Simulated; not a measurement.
# TbSbBa2O6, PBE: a self-consistent calculation at fixed positions

Program: an electronic-structure code (development build), plane waves with its own PAW datasets. The cell is a known structure type with other elements put in, at an estimated volume. It was generated, and needn't be a real material.

## Input

Lengths are in Å, energies in eV and positions fractional. Keys for the starting density, mixing and convergence are left out.

```yaml
crystal:
  lattice:
    - [0.0, 4.24019263, 4.24019263]
    - [4.24019263, 0.0, 4.24019263]
    - [4.24019263, 4.24019263, 0.0]
  atoms:
    - { symbol: Tb, position: [0.0, 0.0, 0.0], spin: 6.0 }
    - { symbol: Sb, position: [0.5, 0.5, 0.5] }
    - { symbol: Ba, position: [0.25, 0.25, 0.25] }
    - { symbol: Ba, position: [0.75, 0.75, 0.75] }
    - { symbol: O, position: [0.733479959, 0.266520041, 0.266520041] }
    - { symbol: O, position: [0.266520041, 0.733479959, 0.733479959] }
    - { symbol: O, position: [0.266520041, 0.733479959, 0.266520041] }
    - { symbol: O, position: [0.733479959, 0.266520041, 0.733479959] }
    - { symbol: O, position: [0.266520041, 0.266520041, 0.733479959] }
    - { symbol: O, position: [0.733479959, 0.733479959, 0.266520041] }
kpoints:
  mp_grid: { grid: [4, 4, 4], shift: [0.0, 0.0, 0.0] }
magnetization:
  spin_polarized: true
scf:
  occupations: { method: fermi_dirac, width: 0.0656 }
hamiltonian:
  pseudopotentials: { kind: paw }
  xc: pbe
basis:
  ecutwfc: 420
```

## Result

- Free energy: -31743.2639 eV per cell, -3174.3264 eV per atom (its zero depends on the PAW datasets)
- Energy extrapolated to zero smearing: -31743.2584 eV per cell
- Valence electrons: 90
- k-points at the start of the run: 8
- Spin: collinear
- Total spin moment of the cell: about 6.0 μB

Electrons near each atom are the smooth valence density's integral over a sphere (radii in Å: Tb 1.40, Sb 1.40, Ba 1.40, O 0.95). The spheres may overlap, only waves up to 11 Å⁻¹ are summed, and the values aren't ionic charges. The spin moments are the program's own, from other spheres that don't overlap.

| Atom | Electrons | Spin moment, μB |
|---|---|---|
| Tb 1 | 16.98 | 5.80 |
| Sb 2 | 14.06 | 0.00 |
| Ba 3 | 7.36 | 0.00 |
| Ba 4 | 7.36 | 0.00 |
| O 5 | 5.72 | 0.01 |
| O 6 | 5.72 | 0.01 |
| O 7 | 5.72 | 0.01 |
| O 8 | 5.72 | 0.01 |
| O 9 | 5.72 | 0.01 |
| O 10 | 5.72 | 0.01 |

Long-wave Fourier components of the smooth valence density, as its integral over the cell times exp(-iG·r), in electrons:

| h k l | d, Å | Re | Im |
|---|---|---|---|
| 0 0 1 | 4.896 | 0.09 | 0.00 |
| 0 1 0 | 4.896 | 0.09 | 0.00 |
| 1 0 0 | 4.896 | 0.09 | 0.00 |
| 1 1 1 | 4.896 | 0.09 | 0.00 |
| 0 1 1 | 4.240 | 24.9 | 0.00 |
| 1 0 1 | 4.240 | 24.9 | 0.00 |
| 1 1 0 | 4.240 | 24.9 | 0.00 |
| 0 1 -1 | 2.998 | 18.4 | 0.00 |
| 1 0 -1 | 2.998 | 18.4 | 0.00 |
| 1 1 2 | 2.998 | 18.4 | 0.00 |
| 1 2 1 | 2.998 | 18.4 | 0.00 |
| 1 -1 0 | 2.998 | 18.4 | 0.00 |
| 2 1 1 | 2.998 | 18.4 | 0.00 |
| 0 1 2 | 2.557 | 3.26 | 0.00 |

This state isn't known to be the ground state. An open f shell has many self-consistent states, and a run often ends in a higher one.
